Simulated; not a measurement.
# C2H5Cl, PBE: a self-consistent calculation at fixed positions

Program: an electronic-structure code (development build), plane waves with its own PAW datasets. The system is an isolated atom, molecule or cluster in a periodic box.

## Input

Lengths are in Å, energies in eV and positions fractional. Keys for the starting density, mixing and convergence are left out.

```yaml
crystal:
  lattice:
    - [10.791636, 0.0, 0.0]
    - [0.0, 10.856103, 0.0]
    - [0.0, 0.0, 11.344457]
  atoms:
    - { symbol: C, position: [0.507805342, 0.51874703, 0.438214284] }
    - { symbol: C, position: [0.499694309, 0.456781236, 0.559577717] }
    - { symbol: H, position: [0.60758945, 0.557779138, 0.44061099] }
    - { symbol: Cl, position: [0.39241055, 0.609919732, 0.414281355] }
    - { symbol: H, position: [0.515099567, 0.436209022, 0.373288178] }
    - { symbol: H, position: [0.42153587, 0.409447626, 0.556430422] }
    - { symbol: H, position: [0.584385983, 0.390080268, 0.569020985] }
    - { symbol: H, position: [0.520631391, 0.509673675, 0.626711822] }
kpoints:
  mp_grid: { grid: [1, 1, 1], shift: [0.0, 0.0, 0.0] }
magnetization:
  spin_polarized: false
scf:
  occupations: { method: fermi_dirac }
  lower_state_search: "off"
hamiltonian:
  pseudopotentials: { kind: paw }
  xc: pbe
basis:
  ecutwfc: 420
```

## Result

- Free energy: -1661.1649 eV per cell, -207.6456 eV per atom (its zero depends on the PAW datasets)
- Energy extrapolated to zero smearing: -1661.1649 eV per cell
- Valence electrons: 20
- k-points at the start of the run: 1
- Spin: not polarised

Electrons near each atom are the smooth valence density's integral over a sphere (radii in Å: C 1.06, H 0.66, Cl 1.28). The spheres may overlap, only waves up to 11 Å⁻¹ are summed, and the values aren't ionic charges.

| Atom | Electrons |
|---|---|
| C 1 | 4.62 |
| C 2 | 4.79 |
| H 3 | 0.81 |
| Cl 4 | 6.57 |
| H 5 | 0.80 |
| H 6 | 1.02 |
| H 7 | 0.79 |
| H 8 | 1.03 |

Long-wave Fourier components of the smooth valence density, as its integral over the cell times exp(-iG·r), in electrons:

| h k l | d, Å | Re | Im |
|---|---|---|---|
| 0 0 1 | 11.345 | -16.9 | -3.10 |
| 0 1 0 | 10.856 | -16.9 | 2.61 |
| 1 0 0 | 10.792 | -17.2 | -3.21 |
| 0 1 1 | 7.843 | 17.2 | 0.23 |
| 0 1 -1 | 7.843 | 11.4 | -4.33 |
| 1 0 1 | 7.819 | 12.7 | 4.80 |
| 1 0 -1 | 7.819 | 16.4 | 0.37 |
| 1 1 0 | 7.654 | 17.1 | 0.58 |
| 1 -1 0 | 7.654 | 12.3 | 3.81 |
| 1 1 1 | 6.345 | -15.4 | -3.26 |
| 1 1 -1 | 6.345 | -13.4 | 2.24 |
| 1 -1 1 | 6.345 | -7.02 | -3.49 |
| 1 -1 -1 | 6.345 | -14.0 | -2.52 |
| 0 0 2 | 5.672 | 9.50 | 4.42 |

This state isn't known to be the ground state.
